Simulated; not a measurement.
# ScF6Cs2K, r2SCAN with spin-orbit coupling: a self-consistent calculation at fixed positions

Program: an electronic-structure code (development build), plane waves with its own PAW datasets. The cell is a known structure type with other elements put in, at an estimated volume. It was generated, and needn't be a real material.

## Input

Lengths are in Å, energies in eV and positions fractional. Keys for the starting density, mixing and convergence are left out.

```yaml
crystal:
  lattice:
    - [0.0, 6.35828, 0.0]
    - [6.35828, 0.0, 0.0]
    - [3.17914, 3.17914, -4.502534]
  atoms:
    - { symbol: Sc, position: [0.0, 0.0, 0.0] }
    - { symbol: F, position: [0.221, 0.221, 0.558] }
    - { symbol: F, position: [0.779, 0.779, 0.442] }
    - { symbol: F, position: [0.243, 0.196, 0.0] }
    - { symbol: F, position: [0.196, 0.757, 0.0] }
    - { symbol: F, position: [0.757, 0.804, 0.0] }
    - { symbol: F, position: [0.804, 0.243, 0.0] }
    - { symbol: Cs, position: [0.25, 0.75, 0.5] }
    - { symbol: Cs, position: [0.75, 0.25, 0.5] }
    - { symbol: K, position: [0.5, 0.5, 0.0] }
kpoints:
  mp_grid: { grid: [4, 4, 4], shift: [0.0, 0.0, 0.0] }
magnetization:
  noncollinear: true
  spin_orbit: true
scf:
  occupations: { method: fermi_dirac }
hamiltonian:
  pseudopotentials: { kind: paw_fr }
  xc: r2scan
basis:
  ecutwfc: 500
```

## Result

- Free energy: -19904.7845 eV per cell, -1990.4785 eV per atom (its zero depends on the PAW datasets)
- Energy extrapolated to zero smearing: -19904.7845 eV per cell
- Valence electrons: 80
- k-points at the start of the run: 64 (the crystal's symmetry wasn't imposed)
- Spin: spinor wavefunctions, with every site's spin moment under 0.01 μB

Electrons near each atom are the smooth valence density's integral over a sphere (radii in Å: Sc 1.40, F 0.96, Cs 1.40, K 1.40). The spheres may overlap, only waves up to 11 Å⁻¹ are summed, and the values aren't ionic charges.

| Atom | Electrons |
|---|---|
| Sc 1 | 10.40 |
| F 2 | 6.76 |
| F 3 | 6.76 |
| F 4 | 6.76 |
| F 5 | 6.76 |
| F 6 | 6.76 |
| F 7 | 6.76 |
| Cs 8 | 6.70 |
| Cs 9 | 6.70 |
| K 10 | 7.92 |

Long-wave Fourier components of the smooth valence density, as the integral over the cell of the density times exp(-iG·r), in electrons:

| h k l | d, Å | Re | Im |
|---|---|---|---|
| 0 1 0 | 5.194 | 8.85 | 0.00 |
| 0 1 1 | 5.194 | 8.85 | 0.00 |
| 1 0 0 | 5.194 | 8.85 | 0.00 |
| 1 0 1 | 5.194 | 8.85 | 0.00 |
| 0 0 1 | 4.503 | 17.8 | 0.00 |
| 1 1 1 | 4.496 | 17.4 | 0.00 |
| 1 -1 0 | 4.496 | 17.4 | 0.00 |
| 1 1 0 | 3.182 | 8.20 | 0.00 |
| 1 1 2 | 3.182 | 8.20 | 0.00 |
| 1 -1 1 | 3.182 | 8.20 | 0.00 |
| 1 -1 -1 | 3.182 | 8.20 | 0.00 |
| 0 2 1 | 3.179 | 9.69 | 0.00 |
| 2 0 1 | 3.179 | 9.69 | 0.00 |
| 0 1 2 | 2.714 | -0.36 | 0.00 |

This state isn't known to be the ground state.
